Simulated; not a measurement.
# N6Na4K2B2, r2SCAN: a self-consistent calculation at fixed positions

Program: an electronic-structure code (development build), plane waves with its own PAW datasets. The cell is a known structure type with other elements put in, at an estimated volume, with no exact symmetry. It was generated, and needn't be a real material.

## Input

Lengths are in Å, energies in eV and positions fractional. Keys for the starting density, mixing and convergence are left out.

```yaml
crystal:
  lattice:
    - [5.78583279, 0.191544, -0.08923322]
    - [0.17768293, 5.79366098, 0.01272767]
    - [-0.08227328, 0.01265091, 5.35047244]
  atoms:
    - { symbol: "N", position: [0.248233, 0.745177, 0.024669] }
    - { symbol: "N", position: [0.760087, 0.261678, 0.964091] }
    - { symbol: Na, position: [0.484448, 0.74935, 0.369615] }
    - { symbol: Na, position: [0.029943, 0.735124, 0.383389] }
    - { symbol: Na, position: [0.98279, 0.260184, 0.629809] }
    - { symbol: Na, position: [0.512179, 0.257029, 0.650254] }
    - { symbol: "N", position: [0.238129, 0.982128, 0.644799] }
    - { symbol: "N", position: [0.262927, 0.541393, 0.656642] }
    - { symbol: "N", position: [0.767835, 0.043132, 0.345163] }
    - { symbol: "N", position: [0.750084, 0.467287, 0.345736] }
    - { symbol: K, position: [0.767637, 0.737224, 0.931012] }
    - { symbol: K, position: [0.248407, 0.25066, 0.098309] }
    - { symbol: B, position: [0.254598, 0.738893, 0.777895] }
    - { symbol: B, position: [0.741224, 0.231728, 0.209119] }
kpoints:
  mp_grid: { grid: [3, 3, 4], shift: [0.5, 0.5, 0.0] }
magnetization:
  spin_polarized: false
scf:
  occupations: { method: fermi_dirac, width: 0.0237 }
  lower_state_search: "off"
hamiltonian:
  pseudopotentials: { kind: paw }
  xc: r2scan
basis:
  ecutwfc: 500
```

## Result

- Free energy: -11658.3493 eV per cell, -832.7392 eV per atom (its zero depends on the PAW datasets)
- Energy extrapolated to zero smearing: -11658.3353 eV per cell
- Valence electrons: 90
- k-points at the start of the run: 19
- Spin: not polarised

Electrons near each atom are the smooth valence density's integral over a sphere (radii in Å: N 1.02, Na 1.40, K 1.40, B 1.15). The spheres may overlap, only waves up to 11 Å⁻¹ are summed, and the values aren't ionic charges.

| Atom | Electrons |
|---|---|
| N 1 | 4.98 |
| N 2 | 4.98 |
| Na 3 | 8.66 |
| Na 4 | 8.73 |
| Na 5 | 8.79 |
| Na 6 | 8.74 |
| N 7 | 4.76 |
| N 8 | 5.07 |
| N 9 | 5.02 |
| N 10 | 4.76 |
| K 11 | 7.90 |
| K 12 | 7.89 |
| B 13 | 5.15 |
| B 14 | 5.16 |

Long-wave Fourier components of the smooth valence density, as its integral over the cell times exp(-iG·r), in electrons:

| h k l | d, Å | Re | Im |
|---|---|---|---|
| 0 1 0 | 5.785 | -2.61 | -0.51 |
| 1 0 0 | 5.775 | 1.43 | -0.92 |
| 0 0 1 | 5.348 | -9.75 | 0.22 |
| 1 1 0 | 4.224 | 6.82 | -0.22 |
| 1 0 -1 | 3.986 | -7.31 | 1.64 |
| 1 -1 0 | 3.962 | -6.15 | -0.58 |
| 0 1 1 | 3.939 | 10.7 | -1.19 |
| 0 1 -1 | 3.915 | -10.9 | 0.37 |
| 1 0 1 | 3.865 | 6.34 | 1.25 |
| 1 1 -1 | 3.345 | -4.56 | -0.46 |
| 1 1 1 | 3.286 | -6.31 | 1.40 |
| 1 -1 -1 | 3.223 | 3.72 | -0.96 |
| 1 -1 1 | 3.146 | 6.76 | -0.98 |
| 0 2 0 | 2.892 | -32.8 | -2.12 |

This state isn't known to be the ground state.
